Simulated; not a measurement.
# Ag12Se8Rb3, a composed functional: a self-consistent calculation at fixed positions

Program: an electronic-structure code (development build), plane waves with its own PAW datasets. The cell is a crystal's, with a point defect. It was generated, and needn't be a real material.

## Input

Lengths are in Å, energies in eV and positions fractional. Keys for the starting density, mixing and convergence are left out.

```yaml
crystal:
  lattice:
    - [-0.05003, 8.851959, -0.003368]
    - [8.308457, -2.260255, 0.18375]
    - [3.398783, -0.017284, -8.272506]
  atoms:
    - { symbol: Ag, position: [0.050976, 0.111869, 0.586445] }
    - { symbol: Ag, position: [0.528444, 0.12769, 0.6079] }
    - { symbol: Ag, position: [0.478526, 0.888386, 0.384021] }
    - { symbol: Ag, position: [0.961129, 0.892655, 0.399008] }
    - { symbol: Se, position: [0.238198, 0.050376, 0.780894] }
    - { symbol: Se, position: [0.758387, 0.024758, 0.779944] }
    - { symbol: Se, position: [0.222728, 0.960827, 0.197005] }
    - { symbol: Se, position: [0.720247, 0.95229, 0.213664] }
    - { symbol: Ag, position: [0.278731, 0.179499, 0.345964] }
    - { symbol: Ag, position: [0.800074, 0.159132, 0.362093] }
    - { symbol: Ag, position: [0.209261, 0.815701, 0.642242] }
    - { symbol: Ag, position: [0.710793, 0.818708, 0.66225] }
    - { symbol: Ag, position: [0.345764, 0.354845, 0.583941] }
    - { symbol: Ag, position: [0.846964, 0.368771, 0.557009] }
    - { symbol: Ag, position: [0.166018, 0.61606, 0.433471] }
    - { symbol: Ag, position: [0.652017, 0.612431, 0.435916] }
    - { symbol: Se, position: [0.086178, 0.383038, 0.310134] }
    - { symbol: Se, position: [0.624465, 0.42042, 0.300838] }
    - { symbol: Se, position: [0.412706, 0.606433, 0.682459] }
    - { symbol: Se, position: [0.8906, 0.596072, 0.69553] }
    - { symbol: Rb, position: [0.052603, 0.251553, 0.947122] }
    - { symbol: Rb, position: [0.580489, 0.265382, 0.952808] }
    - { symbol: Rb, position: [0.439948, 0.72048, 0.054126] }
kpoints:
  mp_grid: { grid: [2, 3, 2], shift: [0.0, 0.0, 0.0] }
magnetization:
  spin_polarized: false
scf:
  occupations: { method: fermi_dirac }
  lower_state_search: "off"
hamiltonian:
  pseudopotentials: { kind: paw }
  xc: { exchange: rpbe, correlation: lda }
total_charge: 2
basis:
  ecutwfc: 420
```

## Result

- Free energy: -145902.1519 eV per cell, -6343.5718 eV per atom (its zero depends on the PAW datasets)
- Energy extrapolated to zero smearing: -145901.9624 eV per cell
- Valence electrons: 381
- k-points at the start of the run: 8
- Spin: not polarised

Electrons near each atom are the smooth valence density's integral over a sphere (radii in Å: Ag 1.40, Se 1.40, Rb 1.40). The spheres may overlap, only waves up to 11 Å⁻¹ are summed, and the values aren't ionic charges.

| Atom | Electrons |
|---|---|
| Ag 1 | 18.13 |
| Ag 2 | 17.96 |
| Ag 3 | 18.02 |
| Ag 4 | 17.96 |
| Se 5 | 15.07 |
| Se 6 | 15.08 |
| Se 7 | 14.90 |
| Se 8 | 15.07 |
| Ag 9 | 18.00 |
| Ag 10 | 18.04 |
| Ag 11 | 17.93 |
| Ag 12 | 18.13 |
| Ag 13 | 18.11 |
| Ag 14 | 17.99 |
| Ag 15 | 17.97 |
| Ag 16 | 18.09 |
| Se 17 | 14.98 |
| Se 18 | 14.98 |
| Se 19 | 14.96 |
| Se 20 | 14.90 |
| Rb 21 | 7.46 |
| Rb 22 | 7.47 |
| Rb 23 | 7.46 |

Long-wave Fourier components of the smooth valence density, as its integral over the cell times exp(-iG·r), in electrons:

| h k l | d, Å | Re | Im |
|---|---|---|---|
| 1 0 0 | 8.487 | -3.71 | 0.95 |
| 0 0 1 | 8.345 | -149 | 2.25 |
| 0 1 0 | 7.743 | 42.6 | -10.1 |
| 0 1 1 | 7.087 | -0.16 | -3.48 |
| 1 -1 0 | 6.756 | 10.2 | 9.52 |
| 1 0 1 | 6.268 | -7.66 | -3.51 |
| 1 -1 -1 | 5.983 | -13.0 | -1.49 |
| 1 0 -1 | 5.676 | -9.18 | -0.87 |
| 1 1 0 | 5.050 | 2.05 | -15.6 |
| 1 1 1 | 5.022 | -8.58 | -5.22 |
| 0 1 -1 | 4.870 | 23.7 | 0.48 |
| 1 -1 1 | 4.735 | 3.44 | 7.30 |
| 0 1 2 | 4.391 | -20.7 | -10.6 |
| 2 -1 0 | 4.268 | -37.6 | -3.07 |

This state isn't known to be the ground state.
